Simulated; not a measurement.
# Te6Ga6, PBE: a self-consistent calculation at fixed positions

Program: an electronic-structure code (development build), plane waves with its own PAW datasets. The cell is strained, with displaced atoms. It was generated, and needn't be a real material.

## Input

Lengths are in Å, energies in eV and positions fractional. Keys for the starting density, mixing and convergence are left out.

```yaml
crystal:
  lattice:
    - [-0.004544, 4.126944, -0.002165]
    - [8.826968, -2.073171, 0.004715]
    - [-2.648949, 0.008284, -10.259293]
  atoms:
    - { symbol: Te, position: [0.47051, 0.915126, 0.163075] }
    - { symbol: Te, position: [0.531076, 0.073989, 0.832562] }
    - { symbol: Te, position: [0.151745, 0.310367, 0.551939] }
    - { symbol: Te, position: [0.859397, 0.690446, 0.445788] }
    - { symbol: Ga, position: [0.74994, 0.531861, 0.20327] }
    - { symbol: Ga, position: [0.254285, 0.488491, 0.802117] }
    - { symbol: Ga, position: [0.435588, 0.870887, 0.418289] }
    - { symbol: Ga, position: [0.561178, 0.1234, 0.581915] }
    - { symbol: Te, position: [0.161885, 0.324368, 0.168163] }
    - { symbol: Te, position: [0.830465, 0.678611, 0.813487] }
    - { symbol: Ga, position: [0.839152, 0.722076, 0.070851] }
    - { symbol: Ga, position: [0.121776, 0.276507, 0.920168] }
kpoints:
  mp_grid: { grid: [5, 2, 2], shift: [0.5, 0.0, 0.5] }
magnetization:
  spin_polarized: false
scf:
  occupations: { method: methfessel_paxton, width: 0.1602 }
  lower_state_search: "off"
hamiltonian:
  pseudopotentials: { kind: paw }
  xc: pbe
basis:
  ecutwfc: 420
```

## Result

- Free energy: -64582.0146 eV per cell, -5381.8346 eV per atom (its zero depends on the PAW datasets)
- Energy extrapolated to zero smearing: -64582.0146 eV per cell
- Valence electrons: 174
- k-points at the start of the run: 10
- Spin: not polarised

Electrons near each atom are the smooth valence density's integral over a sphere (radii in Å: Te 1.40, Ga 1.40). The spheres may overlap, only waves up to 11 Å⁻¹ are summed, and the values aren't ionic charges.

| Atom | Electrons |
|---|---|
| Te 1 | 14.11 |
| Te 2 | 14.10 |
| Te 3 | 14.13 |
| Te 4 | 14.19 |
| Ga 5 | 12.03 |
| Ga 6 | 12.03 |
| Ga 7 | 11.99 |
| Ga 8 | 11.96 |
| Te 9 | 14.16 |
| Te 10 | 14.16 |
| Ga 11 | 12.05 |
| Ga 12 | 12.04 |

Long-wave Fourier components of the smooth valence density, as the integral over the cell of the density times exp(-iG·r), in electrons:

| h k l | d, Å | Re | Im |
|---|---|---|---|
| 0 0 1 | 10.258 | 8.19 | 1.27 |
| 0 1 0 | 8.544 | -9.19 | 2.83 |
| 0 1 -1 | 7.562 | -28.3 | -0.75 |
| 0 1 1 | 5.881 | 10.8 | 0.35 |
| 0 0 2 | 5.129 | -1.57 | -0.58 |
| 0 1 -2 | 4.982 | 28.3 | -2.44 |
| 0 2 -1 | 4.349 | -25.4 | -0.47 |
| 0 2 0 | 4.272 | -19.1 | -1.51 |
| 1 -1 0 | 4.013 | 0.14 | 2.84 |
| 1 0 0 | 4.010 | -3.41 | 1.30 |
| 0 1 2 | 3.980 | -2.57 | -2.26 |
| 1 -1 1 | 3.816 | 6.79 | 2.52 |
| 1 0 -1 | 3.810 | 1.08 | 0.72 |
| 0 2 -2 | 3.781 | -51.0 | 2.38 |

This state isn't known to be the ground state.
